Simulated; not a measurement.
# Re2Ag4S8, a composed functional: a self-consistent calculation at fixed positions

Program: an electronic-structure code (development build), plane waves with its own PAW datasets. The cell is a slab in vacuum. It was generated, and needn't be a real material.

## Input

Lengths are in Å, energies in eV and positions fractional. Keys for the starting density, mixing and convergence are left out.

```yaml
crystal:
  lattice:
    - [7.00221, 0.0, 0.0]
    - [3.440172, -6.069146, 0.0]
    - [0.0, 0.0, 21.422818]
  atoms:
    - { symbol: Re, position: [0.335532, 0.442013, 0.56410223] }
    - { symbol: Re, position: [0.029356, 0.058273, 0.50550718] }
    - { symbol: Ag, position: [0.552788, 0.541669, 0.40522369] }
    - { symbol: Ag, position: [0.538335, 0.019709, 0.40714862] }
    - { symbol: Ag, position: [0.692178, 0.721081, 0.54186614] }
    - { symbol: Ag, position: [0.057009, 0.546537, 0.3967732] }
    - { symbol: S, position: [0.545813, 0.539815, 0.6032268] }
    - { symbol: S, position: [0.856622, 0.387964, 0.45841367] }
    - { symbol: S, position: [0.360924, 0.379699, 0.45907072] }
    - { symbol: S, position: [0.399688, 0.854053, 0.46804398] }
    - { symbol: S, position: [0.529213, 0.046709, 0.60089214] }
    - { symbol: S, position: [0.842811, 0.887614, 0.47857367] }
    - { symbol: S, position: [0.006404, 0.545381, 0.5995262] }
    - { symbol: S, position: [0.00031, 0.037465, 0.60078347] }
kpoints:
  mp_grid: { grid: [3, 3, 1], shift: [0.0, 0.5, 0.0] }
magnetization:
  spin_polarized: false
scf:
  occupations: { method: fermi_dirac, width: 0.0334 }
  lower_state_search: "off"
hamiltonian:
  pseudopotentials: { kind: paw }
  xc:
    exchange: { pbe: { weight: 1.0, kappa: 0.728, mu: 0.1027 } }
    correlation: pbe
efield:
  axis: 3
  dipole_correction: true
  amplitude: 0.122
basis:
  ecutwfc: 420
```

## Result

- Free energy: -58373.2658 eV per cell, -4169.5190 eV per atom (its zero depends on the PAW datasets)
- Energy extrapolated to zero smearing: -58373.2463 eV per cell
- Valence electrons: 154
- k-points at the start of the run: 5
- Spin: not polarised

Electrons near each atom are the smooth valence density's integral over a sphere (radii in Å: Re 1.40, Ag 1.40, S 1.32). The spheres may overlap, only waves up to 11 Å⁻¹ are summed, and the values aren't ionic charges.

| Atom | Electrons |
|---|---|
| Re 1 | 13.90 |
| Re 2 | 14.00 |
| Ag 3 | 18.33 |
| Ag 4 | 18.21 |
| Ag 5 | 18.54 |
| Ag 6 | 18.06 |
| S 7 | 5.56 |
| S 8 | 5.64 |
| S 9 | 5.58 |
| S 10 | 5.62 |
| S 11 | 5.16 |
| S 12 | 5.53 |
| S 13 | 5.46 |
| S 14 | 5.40 |

Long-wave Fourier components of the smooth valence density, as its integral over the cell times exp(-iG·r), in electrons:

| h k l | d, Å | Re | Im |
|---|---|---|---|
| 0 0 1 | 21.423 | -135 | -12.0 |
| 0 0 2 | 10.711 | 85.7 | 18.8 |
| 0 0 3 | 7.141 | -26.6 | -17.2 |
| 1 0 0 | 6.092 | -17.7 | 9.58 |
| 0 1 0 | 6.069 | -19.3 | 15.3 |
| 1 1 0 | 6.039 | -17.7 | 4.04 |
| 1 0 1 | 5.859 | 15.3 | -3.85 |
| 1 0 -1 | 5.859 | 13.8 | -14.2 |
| 0 1 1 | 5.839 | 16.1 | -8.25 |
| 0 1 -1 | 5.839 | 13.3 | -19.1 |
| 1 1 1 | 5.812 | 15.7 | 4.59 |
| 1 1 -1 | 5.812 | 13.0 | -8.45 |
| 0 0 4 | 5.356 | -20.9 | 7.13 |
| 1 0 2 | 5.295 | -7.27 | -0.99 |

This state isn't known to be the ground state.
